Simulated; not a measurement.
# GdCuGa3, PBE: a self-consistent calculation at fixed positions

Program: an electronic-structure code (development build), plane waves with its own PAW datasets. The cell is strained, with displaced atoms. It was generated, and needn't be a real material.

## Input

Lengths are in Å, energies in eV and positions fractional. Keys for the starting density, mixing and convergence are left out.

```yaml
crystal:
  lattice:
    - [0.016336, 4.227312, -0.011633]
    - [4.352822, 0.016336, 0.113448]
    - [2.039531, 2.136698, -5.287463]
  atoms:
    - { symbol: Gd, position: [0.124011, 0.119685, 0.755765] }
    - { symbol: Cu, position: [0.509224, 0.523699, 0.960983] }
    - { symbol: Ga, position: [0.872629, 0.350839, 0.264763] }
    - { symbol: Ga, position: [0.383591, 0.877183, 0.260051] }
    - { symbol: Ga, position: [0.719402, 0.73293, 0.544932] }
kpoints:
  mp_grid: { grid: [5, 5, 4], shift: [0.5, 0.5, 0.0] }
magnetization:
  spin_polarized: false
scf:
  occupations: { method: fermi_dirac }
  lower_state_search: "off"
hamiltonian:
  pseudopotentials: { kind: paw }
  xc: pbe
basis:
  ecutwfc: 420
```

## Result

- Free energy: -27301.5257 eV per cell, -5460.3051 eV per atom (its zero depends on the PAW datasets)
- Energy extrapolated to zero smearing: -27301.0725 eV per cell
- Valence electrons: 76
- k-points at the start of the run: 51
- Spin: not polarised

Electrons near each atom are the smooth valence density's integral over a sphere (radii in Å: Gd 1.40, Cu 1.40, Ga 1.40). The spheres may overlap, only waves up to 11 Å⁻¹ are summed, and the values aren't ionic charges.

| Atom | Electrons |
|---|---|
| Gd 1 | 15.79 |
| Cu 2 | 18.66 |
| Ga 3 | 12.03 |
| Ga 4 | 12.03 |
| Ga 5 | 12.34 |

Long-wave Fourier components of the smooth valence density, as its integral over the cell times exp(-iG·r), in electrons:

| h k l | d, Å | Re | Im |
|---|---|---|---|
| 0 0 1 | 5.333 | 4.66 | -0.54 |
| 0 1 0 | 4.103 | -6.45 | 2.84 |
| 0 1 1 | 3.953 | -9.85 | -3.74 |
| 1 0 1 | 3.938 | -7.21 | -4.33 |
| 1 0 0 | 3.922 | -9.54 | 2.66 |
| 1 1 1 | 3.043 | 16.2 | 1.28 |
| 1 -1 0 | 3.019 | 16.0 | 3.44 |
| 0 1 -1 | 2.827 | -15.3 | -8.86 |
| 1 0 2 | 2.729 | -15.8 | 9.37 |
| 1 0 -1 | 2.713 | -16.3 | -11.2 |
| 0 1 2 | 2.683 | -16.2 | 10.7 |
| 1 1 0 | 2.681 | 6.53 | -31.7 |
| 1 -1 1 | 2.675 | 8.04 | 32.4 |
| 0 0 2 | 2.666 | -6.86 | 5.26 |

This state isn't known to be the ground state.
